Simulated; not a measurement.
# Ag4La4O4S4, PBE: a self-consistent calculation at fixed positions

Program: an electronic-structure code (development build), plane waves with its own PAW datasets. The cell is a crystal's, with a point defect. It was generated, and needn't be a real material. It carries a charge of +1 e.

## Input

Lengths are in Å, energies in eV and positions fractional. Keys for the starting density, mixing and convergence are left out.

```yaml
crystal:
  lattice:
    - [8.323117, 0.087448, 0.018234]
    - [0.043724, 4.113145, -0.034401]
    - [4.181906, -0.033055, 9.274579]
  atoms:
    - { symbol: Ag, position: [0.113656, 0.250529, 0.500394] }
    - { symbol: Ag, position: [0.613204, 0.246262, 0.512595] }
    - { symbol: La, position: [0.38409, 0.776742, 0.498612] }
    - { symbol: Ag, position: [0.861109, 0.751511, 0.505176] }
    - { symbol: O, position: [0.372764, 0.254921, 0.00056] }
    - { symbol: O, position: [0.859076, 0.253527, 0.014343] }
    - { symbol: O, position: [0.131253, 0.733095, 0.993638] }
    - { symbol: O, position: [0.622467, 0.746987, 0.003781] }
    - { symbol: S, position: [0.275022, 0.22806, 0.712427] }
    - { symbol: S, position: [0.805704, 0.228903, 0.683038] }
    - { symbol: S, position: [0.200862, 0.782311, 0.308069] }
    - { symbol: S, position: [0.744159, 0.787347, 0.305349] }
    - { symbol: La, position: [0.053254, 0.261942, 0.145647] }
    - { symbol: La, position: [0.562328, 0.24139, 0.132762] }
    - { symbol: La, position: [0.435748, 0.76247, 0.870351] }
    - { symbol: Ag, position: [0.953414, 0.727052, 0.865188] }
kpoints:
  mp_grid: { grid: [3, 5, 2], shift: [0.5, 0.0, 0.0] }
magnetization:
  spin_polarized: true
scf:
  occupations: { method: fermi_dirac }
hamiltonian:
  pseudopotentials: { kind: paw }
  xc: pbe
total_charge: 1
basis:
  ecutwfc: 420
```

## Result

- Free energy: -61265.6060 eV per cell, -3829.1004 eV per atom (its zero depends on the PAW datasets)
- Energy extrapolated to zero smearing: -61265.5511 eV per cell
- Valence electrons: 167
- k-points at the start of the run: 16
- Spin: collinear
- Total spin moment of the cell: about 0.8 μB

Electrons near each atom are the smooth valence density's integral over a sphere (radii in Å: Ag 1.40, La 1.40, O 0.95, S 1.32). The spheres may overlap, only waves up to 11 Å⁻¹ are summed, and the values aren't ionic charges. The spin moments are the program's own, from other spheres that don't overlap.

| Atom | Electrons | Spin moment, μB |
|---|---|---|
| Ag 1 | 18.07 | 0.00 |
| Ag 2 | 18.08 | 0.00 |
| La 3 | 8.32 | 0.00 |
| Ag 4 | 18.05 | 0.00 |
| O 5 | 5.66 | 0.01 |
| O 6 | 5.51 | 0.35 |
| O 7 | 5.59 | 0.11 |
| O 8 | 5.59 | 0.12 |
| S 9 | 5.25 | 0.00 |
| S 10 | 5.18 | 0.01 |
| S 11 | 5.27 | 0.00 |
| S 12 | 5.28 | 0.01 |
| La 13 | 8.14 | 0.00 |
| La 14 | 8.27 | 0.00 |
| La 15 | 8.23 | 0.00 |
| Ag 16 | 17.70 | 0.17 |

Long-wave Fourier components of the smooth valence density, as the integral over the cell of the density times exp(-iG·r), in electrons:

| h k l | d, Å | Re | Im |
|---|---|---|---|
| 0 0 1 | 9.264 | -16.6 | 7.41 |
| 1 0 1 | 7.604 | -2.21 | -1.80 |
| 1 0 0 | 7.578 | 15.1 | 9.60 |
| 1 0 2 | 4.971 | 3.98 | 17.9 |
| 1 0 -1 | 4.949 | 0.02 | -11.8 |
| 0 0 2 | 4.632 | 57.8 | 5.15 |
| 2 0 1 | 4.161 | -2.50 | 17.6 |
| 0 1 0 | 4.112 | 1.55 | -0.29 |
| 2 0 2 | 3.802 | -8.13 | -2.69 |
| 2 0 0 | 3.789 | 12.3 | -3.25 |
| 0 1 -1 | 3.782 | 5.37 | 16.6 |
| 0 1 1 | 3.735 | -13.9 | 13.2 |
| 1 1 0 | 3.655 | -12.9 | 13.8 |
| 1 1 1 | 3.636 | -1.23 | -2.13 |

This state isn't known to be the ground state.
